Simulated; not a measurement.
# I2Er2O2, PBE0: a self-consistent calculation at fixed positions

Program: an electronic-structure code (development build), plane waves with its own PAW datasets. The cell is a known structure type with other elements put in, at an estimated volume. It was generated, and needn't be a real material.

## Input

Lengths are in Å, energies in eV and positions fractional. Keys for the starting density, mixing and convergence are left out.

```yaml
crystal:
  lattice:
    - [3.97468, 0.0, 0.0]
    - [0.0, 3.97468, 0.0]
    - [0.0, 0.0, 9.120657]
  atoms:
    - { symbol: I, position: [0.25, 0.25, 0.649] }
    - { symbol: I, position: [0.75, 0.75, 0.351] }
    - { symbol: Er, position: [0.25, 0.25, 0.206], spin: 3.0 }
    - { symbol: Er, position: [0.75, 0.75, 0.794], spin: 3.0 }
    - { symbol: O, position: [0.75, 0.25, 0.0] }
    - { symbol: O, position: [0.25, 0.75, 0.0] }
kpoints:
  mp_grid: { grid: [5, 5, 2], shift: [0, 0, 0] }
magnetization:
  spin_polarized: true
scf:
  occupations: { method: fermi_dirac, width: 0.0721 }
hamiltonian:
  pseudopotentials: { kind: paw }
  xc: pbe0
basis:
  ecutwfc: 420
```

## Result

- Free energy: -40341.3888 eV per cell, -6723.5648 eV per atom (its zero depends on the PAW datasets)
- Energy extrapolated to zero smearing: -40341.3876 eV per cell
- Valence electrons: 90
- k-points at the start of the run: 12
- Spin: collinear
- Total spin moment of the cell: about 5.7 μB

Electrons near each atom are the smooth valence density's integral over a sphere (radii in Å: I 1.40, Er 1.40, O 0.95). The spheres may overlap, only waves up to 11 Å⁻¹ are summed, and the values aren't ionic charges. The spin moments are the program's own, from other spheres that don't overlap.

| Atom | Electrons | Spin moment, μB |
|---|---|---|
| I 1 | 15.22 | 0.00 |
| I 2 | 15.22 | 0.00 |
| Er 3 | 19.53 | 3.00 |
| Er 4 | 19.54 | 2.98 |
| O 5 | 5.44 | -0.13 |
| O 6 | 5.44 | -0.13 |

Long-wave Fourier components of the smooth valence density, as the integral over the cell of the density times exp(-iG·r), in electrons:

| h k l | d, Å | Re | Im |
|---|---|---|---|
| 0 0 1 | 9.121 | 4.50 | 0.00 |
| 0 0 2 | 4.560 | -26.5 | 0.00 |
| 0 1 1 | 3.644 | -11.8 | 0.01 |
| 0 1 -1 | 3.644 | 11.8 | 0.01 |
| 1 0 1 | 3.644 | -11.8 | 0.01 |
| 1 0 -1 | 3.644 | 11.8 | 0.01 |
| 0 0 3 | 3.040 | 7.38 | 0.00 |
| 0 1 2 | 2.996 | -34.3 | 0.01 |
| 0 1 -2 | 2.996 | 34.3 | 0.01 |
| 1 0 2 | 2.996 | -34.3 | 0.01 |
| 1 0 -2 | 2.996 | 34.3 | 0.01 |
| 1 1 0 | 2.811 | -37.8 | 0.00 |
| 1 -1 0 | 2.811 | 37.8 | 0.00 |
| 1 1 1 | 2.686 | 11.9 | 0.00 |

This state isn't known to be the ground state. A hybrid can settle in a wrong state on a partly filled d or f shell, so these values are doubtful.
